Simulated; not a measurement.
# Be8B2, PBE: a self-consistent calculation at fixed positions

Program: an electronic-structure code (development build), plane waves with its own PAW datasets. The cell is a crystal's, with a point defect. It was generated, and needn't be a real material.

## Input

Lengths are in Å, energies in eV and positions fractional. Keys for the starting density, mixing and convergence are left out.

```yaml
crystal:
  lattice:
    - [3.258775, 0.013211, 0.03302]
    - [0.013211, 3.191368, -0.021124]
    - [0.069098, -0.044204, 6.940921]
  atoms:
    - { symbol: Be, position: [0.978665, 0.056489, 0.986412] }
    - { symbol: Be, position: [0.498266, 0.530967, 0.022286] }
    - { symbol: Be, position: [0.952054, 0.536015, 0.481789] }
    - { symbol: Be, position: [0.460557, 0.037741, 0.518733] }
    - { symbol: B, position: [0.980924, 0.53101, 0.17516] }
    - { symbol: Be, position: [0.539927, 0.998651, 0.823201] }
    - { symbol: Be, position: [0.029639, 0.976188, 0.3381] }
    - { symbol: B, position: [0.509827, 0.435912, 0.308838] }
    - { symbol: Be, position: [0.438158, 0.451715, 0.688517] }
    - { symbol: Be, position: [0.933249, 0.02581, 0.710206] }
kpoints:
  mp_grid: { grid: [6, 6, 3], shift: [0.0, 0.5, 0.0] }
magnetization:
  spin_polarized: false
scf:
  occupations: { method: fermi_dirac }
  lower_state_search: "off"
hamiltonian:
  pseudopotentials: { kind: paw }
  xc: pbe
basis:
  ecutwfc: 420
```

## Result

- Free energy: -1048.0897 eV per cell, -104.8090 eV per atom (its zero depends on the PAW datasets)
- Energy extrapolated to zero smearing: -1048.0723 eV per cell
- Valence electrons: 22
- k-points at the start of the run: 54
- Spin: not polarised

Electrons near each atom are the smooth valence density's integral over a sphere (radii in Å: Be 1.31, B 1.15). The spheres may overlap, only waves up to 11 Å⁻¹ are summed, and the values aren't ionic charges.

| Atom | Electrons |
|---|---|
| Be 1 | 2.57 |
| Be 2 | 2.55 |
| Be 3 | 2.89 |
| Be 4 | 3.01 |
| B 5 | 3.25 |
| Be 6 | 3.30 |
| Be 7 | 2.91 |
| B 8 | 3.00 |
| Be 9 | 2.77 |
| Be 10 | 2.96 |

Long-wave Fourier components of the smooth valence density, as its integral over the cell times exp(-iG·r), in electrons:

| h k l | d, Å | Re | Im |
|---|---|---|---|
| 0 0 1 | 6.939 | -0.85 | -1.53 |
| 0 0 2 | 3.470 | -1.24 | 0.18 |
| 1 0 0 | 3.258 | -0.03 | 0.60 |
| 0 1 0 | 3.191 | -1.19 | -0.69 |
| 1 0 1 | 2.972 | 0.54 | -0.83 |
| 1 0 -1 | 2.927 | 0.71 | 1.39 |
| 0 1 -1 | 2.914 | -0.42 | -2.50 |
| 0 1 1 | 2.885 | 0.07 | 3.04 |
| 1 0 2 | 2.399 | 0.07 | -1.17 |
| 0 1 -2 | 2.364 | 0.46 | -0.60 |
| 1 0 -2 | 2.352 | 0.19 | 0.73 |
| 0 1 2 | 2.334 | 0.85 | 0.92 |
| 0 0 3 | 2.313 | 0.07 | 0.01 |
| 1 1 0 | 2.289 | 0.18 | 0.64 |

This state isn't known to be the ground state.
